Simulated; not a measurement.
# Tl2Ga2, PBE: a self-consistent calculation at fixed positions

Program: an electronic-structure code (development build), plane waves with its own PAW datasets. The cell is a known structure type with other elements put in, then strained and with its atoms displaced. It was generated, and needn't be a real material.

## Input

Lengths are in Å, energies in eV and positions fractional. Keys for the starting density, mixing and convergence are left out.

```yaml
crystal:
  lattice:
    - [5.069901, 0.101224, 0.055119]
    - [0.101224, 4.68797, -0.023471]
    - [0.047173, -0.020087, 4.094169]
  atoms:
    - { symbol: Tl, position: [0.489758, 0.506277, 0.986093] }
    - { symbol: Ga, position: [0.98218, 0.519503, 0.498578] }
    - { symbol: Ga, position: [0.501382, 0.994692, 0.519287] }
    - { symbol: Tl, position: [0.998654, 0.979867, 0.028098] }
kpoints:
  mp_grid: { grid: [4, 4, 5], shift: [0.5, 0.0, 0.0] }
magnetization:
  spin_polarized: false
scf:
  occupations: { method: gaussian, width: 0.0175 }
  lower_state_search: "off"
hamiltonian:
  pseudopotentials: { kind: paw }
  xc: pbe
basis:
  ecutwfc: 420
```

## Result

- Free energy: -30453.8371 eV per cell, -7613.4593 eV per atom (its zero depends on the PAW datasets)
- Energy extrapolated to zero smearing: -30453.8369 eV per cell
- Valence electrons: 52
- k-points at the start of the run: 40
- Spin: not polarised

Electrons near each atom are the smooth valence density's integral over a sphere (radii in Å: Tl 1.40, Ga 1.40). The spheres may overlap, only waves up to 11 Å⁻¹ are summed, and the values aren't ionic charges.

| Atom | Electrons |
|---|---|
| Tl 1 | 11.30 |
| Ga 2 | 11.73 |
| Ga 3 | 11.72 |
| Tl 4 | 11.30 |

Long-wave Fourier components of the smooth valence density, as its integral over the cell times exp(-iG·r), in electrons:

| h k l | d, Å | Re | Im |
|---|---|---|---|
| 1 0 0 | 5.066 | -0.05 | 0.78 |
| 0 1 0 | 4.685 | 0.01 | 3.31 |
| 0 0 1 | 4.093 | -2.94 | 0.37 |
| 1 1 0 | 3.513 | -3.58 | 1.14 |
| 1 -1 0 | 3.370 | -3.52 | -1.93 |
| 1 0 1 | 3.220 | -0.03 | -4.70 |
| 1 0 -1 | 3.149 | -0.13 | 1.58 |
| 0 1 -1 | 3.099 | -0.24 | 0.41 |
| 0 1 1 | 3.066 | -0.03 | -0.93 |
| 1 1 1 | 2.676 | 28.9 | -0.41 |
| 1 1 -1 | 2.656 | 28.4 | 2.51 |
| 1 -1 1 | 2.631 | 27.8 | 0.07 |
| 1 -1 -1 | 2.573 | 27.7 | 2.93 |
| 2 0 0 | 2.533 | 27.3 | 2.49 |

This state isn't known to be the ground state.
